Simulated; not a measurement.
# FeBr3Rb, PBE +U: a self-consistent calculation at fixed positions

Program: an electronic-structure code (development build), plane waves with its own PAW datasets. The cell is a known structure type with other elements put in, at an estimated volume. It was generated, and needn't be a real material.

## Input

Lengths are in Å, energies in eV and positions fractional. Keys for the starting density, mixing and convergence are left out.

```yaml
crystal:
  lattice:
    - [5.2666069, 0.0, 0.0]
    - [0.0, 5.2666069, 0.0]
    - [0.0, 0.0, 5.2666069]
  symmetry: { detect: false, time_reversal: true }
  atoms:
    - { symbol: Fe, position: [0.0, 0.0, 0.0], spin: 4.0 }
    - { symbol: Br, position: [0.5, 0.0, 0.0] }
    - { symbol: Br, position: [0.0, 0.5, 0.0] }
    - { symbol: Br, position: [0.0, 0.0, 0.5] }
    - { symbol: Rb, position: [0.5, 0.5, 0.5] }
kpoints:
  mp_grid: { grid: [4, 4, 4], shift: [0.0, 0.0, 0.0] }
magnetization:
  spin_polarized: true
scf:
  occupations: { method: fermi_dirac, width: 0.0495 }
hamiltonian:
  pseudopotentials: { kind: paw }
  xc: pbe
  hubbard:
    projectors: all-electron-ortho-atomic
    sites: [{ species: Fe, l: d, u_eff: 6.86 }]
basis:
  ecutwfc: 420
```

## Result

- Free energy: -16100.7580 eV per cell, -3220.1516 eV per atom (its zero depends on the PAW datasets)
- Energy extrapolated to zero smearing: -16100.7580 eV per cell
- Valence electrons: 46
- k-points at the start of the run: 36
- Spin: collinear
- Total spin moment of the cell: about 4.0 μB

Electrons near each atom are the smooth valence density's integral over a sphere (radii in Å: Fe 1.40, Br 1.40, Rb 1.40). The spheres may overlap, only waves up to 11 Å⁻¹ are summed, and the values aren't ionic charges. The spin moments are the program's own, from other spheres that don't overlap.

| Atom | Electrons | Spin moment, μB |
|---|---|---|
| Fe 1 | 14.88 | 3.72 |
| Br 2 | 6.15 | 0.03 |
| Br 3 | 6.15 | 0.03 |
| Br 4 | 6.15 | 0.02 |
| Rb 5 | 7.43 | 0.00 |

Eigenvalues of the Hubbard occupation matrices (spin up; spin down):

- Fe 1 3d: 1.00 1.00 1.00 1.00 1.00; 0.02 0.02 0.08 0.09 0.99

Long-wave Fourier components of the smooth valence density, as the integral over the cell of the density times exp(-iG·r), in electrons:

| h k l | d, Å | Re | Im |
|---|---|---|---|
| 0 0 1 | 5.267 | 12.5 | 0.00 |
| 0 1 0 | 5.267 | 12.5 | 0.00 |
| 1 0 0 | 5.267 | 12.5 | 0.00 |
| 0 1 1 | 3.724 | 13.6 | 0.00 |
| 0 1 -1 | 3.724 | 13.6 | 0.00 |
| 1 0 1 | 3.724 | 13.6 | 0.00 |
| 1 0 -1 | 3.724 | 13.6 | 0.00 |
| 1 1 0 | 3.724 | 13.7 | 0.00 |
| 1 -1 0 | 3.724 | 13.6 | 0.00 |
| 1 1 1 | 3.041 | -1.75 | 0.00 |
| 1 1 -1 | 3.041 | -1.75 | 0.00 |
| 1 -1 1 | 3.041 | -1.83 | 0.00 |
| 1 -1 -1 | 3.041 | -1.83 | 0.00 |
| 0 0 2 | 2.633 | 20.2 | 0.00 |

This state isn't known to be the ground state.
